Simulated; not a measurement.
# BF2, a composed functional: a self-consistent calculation at fixed positions

Program: an electronic-structure code (development build), plane waves with its own PAW datasets. The cell is a known structure type with other elements put in, then strained and with its atoms displaced. It was generated, and needn't be a real material.

## Input

Lengths are in Å, energies in eV and positions fractional. Keys for the starting density, mixing and convergence are left out.

```yaml
crystal:
  lattice:
    - [0.004408, 2.208292, 2.251829]
    - [2.347025, -0.027855, 2.284091]
    - [2.326943, 2.220472, -0.007772]
  atoms:
    - { symbol: B, position: [0.015141, 0.997355, 0.99795] }
    - { symbol: F, position: [0.248188, 0.250574, 0.243548] }
    - { symbol: F, position: [0.739056, 0.759289, 0.77144] }
kpoints:
  mp_grid: { grid: [4, 4, 4], shift: [0, 0, 0] }
magnetization:
  spin_polarized: false
scf:
  occupations: { method: fermi_dirac }
hamiltonian:
  pseudopotentials: { kind: paw }
  xc:
    exchange: pbe
    correlation: pbe
    exx: { coeff: 0.412, omega: 0.333 }
basis:
  ecutwfc: 420
```

## Result

The hybrid ran on the mesh above. Its free energy and density were then corrected to a 7×7×7 mesh, by adding the change that a PBE run showed between the two meshes.

- Free energy: -1765.2668 eV per cell, -588.4223 eV per atom (its zero depends on the PAW datasets)
- Valence electrons: 17
- k-points at the start of the run: 36
- Spin: not polarised

Electrons near each atom are the smooth valence density's integral over a sphere (radii in Å: B 1.15, F 0.96). The spheres may overlap, only waves up to 11 Å⁻¹ are summed, and the values aren't ionic charges.

| Atom | Electrons |
|---|---|
| B 1 | 2.12 |
| F 2 | 6.78 |
| F 3 | 6.78 |

Long-wave Fourier components of the smooth valence density, as its integral over the cell times exp(-iG·r), in electrons:

| h k l | d, Å | Re | Im |
|---|---|---|---|
| 0 1 0 | 2.660 | 1.09 | -0.01 |
| 0 0 1 | 2.630 | 1.67 | -0.05 |
| 1 1 1 | 2.616 | -0.09 | -0.01 |
| 1 0 0 | 2.610 | 0.48 | -0.05 |
| 0 1 1 | 2.335 | -8.61 | 0.72 |
| 1 1 0 | 2.272 | -8.54 | -0.12 |
| 1 0 1 | 2.228 | -8.41 | 0.03 |
| 1 2 1 | 1.637 | 6.22 | -0.43 |
| 1 0 -1 | 1.619 | 6.09 | 0.53 |
| 1 -1 0 | 1.617 | 6.11 | 0.43 |
| 1 1 2 | 1.606 | 5.96 | -0.51 |
| 0 1 -1 | 1.605 | 6.03 | 0.10 |
| 2 1 1 | 1.577 | 5.86 | 0.01 |
| 0 2 1 | 1.407 | -0.70 | 0.07 |

This state isn't known to be the ground state.
